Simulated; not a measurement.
# Pb2Ga2O4, r2SCAN: a self-consistent calculation at fixed positions

Program: an electronic-structure code (development build), plane waves with its own PAW datasets. The cell is a known structure type with other elements put in, at an estimated volume. It was generated, and needn't be a real material.

## Input

Lengths are in Å, energies in eV and positions fractional. Keys for the starting density, mixing and convergence are left out.

```yaml
crystal:
  lattice:
    - [0.0, 0.0, 4.788417]
    - [4.860346, -2.806773, 2.394208]
    - [4.860346, 2.806773, -2.394208]
  atoms:
    - { symbol: Pb, position: [0.0247, 0.75, 0.25] }
    - { symbol: Pb, position: [0.9753, 0.25, 0.75] }
    - { symbol: Ga, position: [0.5, 0.0, 0.5] }
    - { symbol: Ga, position: [0.5, 0.5, 0.0] }
    - { symbol: O, position: [0.0, 0.354, 0.354] }
    - { symbol: O, position: [0.5, 0.146, 0.146] }
    - { symbol: O, position: [0.0, 0.646, 0.646] }
    - { symbol: O, position: [0.5, 0.854, 0.854] }
kpoints:
  mp_grid: { grid: [5, 4, 4], shift: [0.5, 0.5, 0.5] }
magnetization:
  spin_polarized: false
scf:
  occupations: { method: gaussian, width: 0.054 }
  lower_state_search: "off"
hamiltonian:
  pseudopotentials: { kind: paw }
  xc: r2scan
basis:
  ecutwfc: 500
```

## Result

- Free energy: -33694.5306 eV per cell, -4211.8163 eV per atom (its zero depends on the PAW datasets)
- Energy extrapolated to zero smearing: -33694.5283 eV per cell
- Valence electrons: 78
- k-points at the start of the run: 26
- Spin: not polarised

Electrons near each atom are the smooth valence density's integral over a sphere (radii in Å: Pb 1.40, Ga 1.40, O 0.95). The spheres may overlap, only waves up to 11 Å⁻¹ are summed, and the values aren't ionic charges.

| Atom | Electrons |
|---|---|
| Pb 1 | 11.94 |
| Pb 2 | 11.94 |
| Ga 3 | 11.98 |
| Ga 4 | 11.98 |
| O 5 | 5.63 |
| O 6 | 5.63 |
| O 7 | 5.63 |
| O 8 | 5.63 |

Long-wave Fourier components of the smooth valence density, as its integral over the cell times exp(-iG·r), in electrons:

| h k l | d, Å | Re | Im |
|---|---|---|---|
| 0 1 1 | 4.860 | -6.39 | 0.00 |
| 1 1 0 | 4.295 | -9.67 | 0.00 |
| 1 0 -1 | 4.295 | -9.67 | 0.00 |
| 1 0 0 | 3.643 | -2.22 | 0.00 |
| 1 1 -1 | 3.643 | 2.22 | 0.00 |
| 1 1 1 | 2.915 | 32.0 | 0.00 |
| 1 0 -2 | 2.915 | -32.0 | 0.00 |
| 1 2 0 | 2.915 | -32.0 | 0.00 |
| 1 -1 -1 | 2.915 | 32.0 | 0.00 |
| 0 1 -1 | 2.807 | -14.1 | 0.00 |
| 1 2 1 | 2.684 | 17.6 | 0.00 |
| 1 -1 -2 | 2.684 | 17.6 | 0.00 |
| 0 2 0 | 2.431 | 0.22 | 0.00 |
| 0 0 2 | 2.431 | 0.22 | 0.00 |

This state isn't known to be the ground state.
